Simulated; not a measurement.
# IrCs2F6, r2SCAN: a self-consistent calculation at fixed positions

Program: an electronic-structure code (development build), plane waves with its own PAW datasets. The cell is a slab in vacuum. It was generated, and needn't be a real material.

## Input

Lengths are in Å, energies in eV and positions fractional. Keys for the starting density, mixing and convergence are left out.

```yaml
crystal:
  lattice:
    - [6.032332, 0.0, 0.0]
    - [-0.045371, -11.526797, 0.0]
    - [0.0, 0.0, 18.77837353]
  atoms:
    - { symbol: Ir, position: [0.256551, 0.287199, 0.485686] }
    - { symbol: Cs, position: [0.751768, 0.110284, 0.4556064] }
    - { symbol: Cs, position: [0.731383, 0.500286, 0.51414787] }
    - { symbol: F, position: [0.240132, 0.141414, 0.47414416] }
    - { symbol: F, position: [0.521086, 0.910558, 0.54373957] }
    - { symbol: F, position: [0.985193, 0.905532, 0.53304127] }
    - { symbol: F, position: [0.458581, 0.267893, 0.54735164] }
    - { symbol: F, position: [0.252569, 0.445801, 0.49851977] }
    - { symbol: F, position: [0.509113, 0.684842, 0.45264836] }
kpoints:
  mp_grid: { grid: [3, 2, 1], shift: [0.0, 0.5, 0.0] }
magnetization:
  spin_polarized: true
scf:
  occupations: { method: fermi_dirac }
hamiltonian:
  pseudopotentials: { kind: paw }
  xc: r2scan
efield:
  axis: 3
  dipole_correction: true
  amplitude: 0.001
basis:
  ecutwfc: 500
```

## Result

- Free energy: -28170.9762 eV per cell, -3130.1085 eV per atom (its zero depends on the PAW datasets)
- Energy extrapolated to zero smearing: -28170.8885 eV per cell
- Valence electrons: 77
- k-points at the start of the run: 3
- Spin: collinear
- Total spin moment of the cell: about 3.0 μB

Electrons near each atom are the smooth valence density's integral over a sphere (radii in Å: Ir 1.40, Cs 1.40, F 0.96). The spheres may overlap, only waves up to 11 Å⁻¹ are summed, and the values aren't ionic charges. The spin moments are the program's own, from other spheres that don't overlap.

| Atom | Electrons | Spin moment, μB |
|---|---|---|
| Ir 1 | 17.37 | 0.58 |
| Cs 2 | 6.67 | 0.00 |
| Cs 3 | 6.68 | 0.00 |
| F 4 | 6.91 | 0.17 |
| F 5 | 6.44 | 0.61 |
| F 6 | 6.45 | 0.57 |
| F 7 | 6.90 | 0.03 |
| F 8 | 6.78 | 0.14 |
| F 9 | 6.54 | 0.38 |

Long-wave Fourier components of the smooth valence density, as its integral over the cell times exp(-iG·r), in electrons:

| h k l | d, Å | Re | Im |
|---|---|---|---|
| 0 0 1 | 18.778 | -74.4 | -0.84 |
| 0 1 0 | 11.527 | 0.53 | -20.9 |
| 0 1 1 | 9.824 | -1.61 | 21.4 |
| 0 1 -1 | 9.824 | 1.32 | 19.5 |
| 0 0 2 | 9.389 | 67.0 | 1.43 |
| 0 1 2 | 7.280 | 1.86 | -21.1 |
| 0 1 -2 | 7.280 | -3.69 | -17.3 |
| 0 0 3 | 6.260 | -56.2 | -1.64 |
| 1 0 0 | 6.032 | -14.3 | -14.8 |
| 0 2 0 | 5.763 | -7.30 | 6.82 |
| 1 0 1 | 5.743 | 12.5 | 14.6 |
| 1 0 -1 | 5.743 | 14.5 | 15.2 |
| 0 2 1 | 5.510 | 0.02 | -4.55 |
| 0 2 -1 | 5.510 | 13.9 | -9.27 |

This state isn't known to be the ground state.
